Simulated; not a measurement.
# Na4Mg2Pb2, a composed functional: a self-consistent calculation at fixed positions

Program: an electronic-structure code (development build), plane waves with its own PAW datasets. The cell is disordered. It was generated, and needn't be a real material.

## Input

Lengths are in Å, energies in eV and positions fractional. Keys for the starting density, mixing and convergence are left out.

```yaml
crystal:
  lattice:
    - [5.640725, -0.152258, 0.450324]
    - [-0.390014, 5.251983, 0.341419]
    - [0.91876, 0.959996, 7.977841]
  atoms:
    - { symbol: Na, position: [0.394412, 0.632307, 0.709685] }
    - { symbol: Na, position: [0.683803, 0.271601, 0.469885] }
    - { symbol: Na, position: [0.863863, 0.622487, 0.96897] }
    - { symbol: Na, position: [0.536258, 0.103299, 0.931449] }
    - { symbol: Mg, position: [0.320352, 0.53679, 0.097086] }
    - { symbol: Mg, position: [0.601856, 0.815204, 0.291104] }
    - { symbol: Pb, position: [0.192356, 0.346295, 0.459298] }
    - { symbol: Pb, position: [0.944578, 0.788471, 0.554501] }
kpoints:
  mp_grid: { grid: [3, 4, 3], shift: [0.0, 0.5, 0.0] }
magnetization:
  spin_polarized: false
scf:
  occupations: { method: fermi_dirac }
  lower_state_search: "off"
hamiltonian:
  pseudopotentials: { kind: paw }
  xc: { exchange: { slater: 0.77, b88: 0.23 }, correlation: pbe }
basis:
  ecutwfc: 420
```

## Result

- Free energy: -32860.0443 eV per cell, -4107.5055 eV per atom (its zero depends on the PAW datasets)
- Energy extrapolated to zero smearing: -32859.9864 eV per cell
- Valence electrons: 84
- k-points at the start of the run: 18
- Spin: not polarised

Electrons near each atom are the smooth valence density's integral over a sphere (radii in Å: Na 1.40, Mg 1.40, Pb 1.40). The spheres may overlap, only waves up to 11 Å⁻¹ are summed, and the values aren't ionic charges.

| Atom | Electrons |
|---|---|
| Na 1 | 8.37 |
| Na 2 | 8.44 |
| Na 3 | 8.32 |
| Na 4 | 8.29 |
| Mg 5 | 8.88 |
| Mg 6 | 8.82 |
| Pb 7 | 12.14 |
| Pb 8 | 12.09 |

Long-wave Fourier components of the smooth valence density, as its integral over the cell times exp(-iG·r), in electrons:

| h k l | d, Å | Re | Im |
|---|---|---|---|
| 0 0 1 | 7.789 | -13.3 | -1.56 |
| 1 0 0 | 5.510 | -8.00 | 0.71 |
| 0 1 0 | 5.152 | -14.3 | 10.2 |
| 1 0 1 | 5.021 | -11.1 | 3.97 |
| 0 1 1 | 4.746 | -4.80 | 5.94 |
| 1 0 -1 | 4.111 | -11.5 | -3.21 |
| 1 -1 0 | 4.039 | 2.47 | 8.62 |
| 0 1 -1 | 3.955 | 1.24 | 4.99 |
| 0 0 2 | 3.894 | 23.2 | 2.58 |
| 1 1 1 | 3.606 | -8.02 | 5.87 |
| 1 -1 -1 | 3.586 | -19.0 | -0.44 |
| 1 -1 1 | 3.585 | 2.41 | -6.73 |
| 1 0 2 | 3.549 | 4.68 | -0.69 |
| 1 1 0 | 3.537 | -8.96 | 18.4 |

This state isn't known to be the ground state.
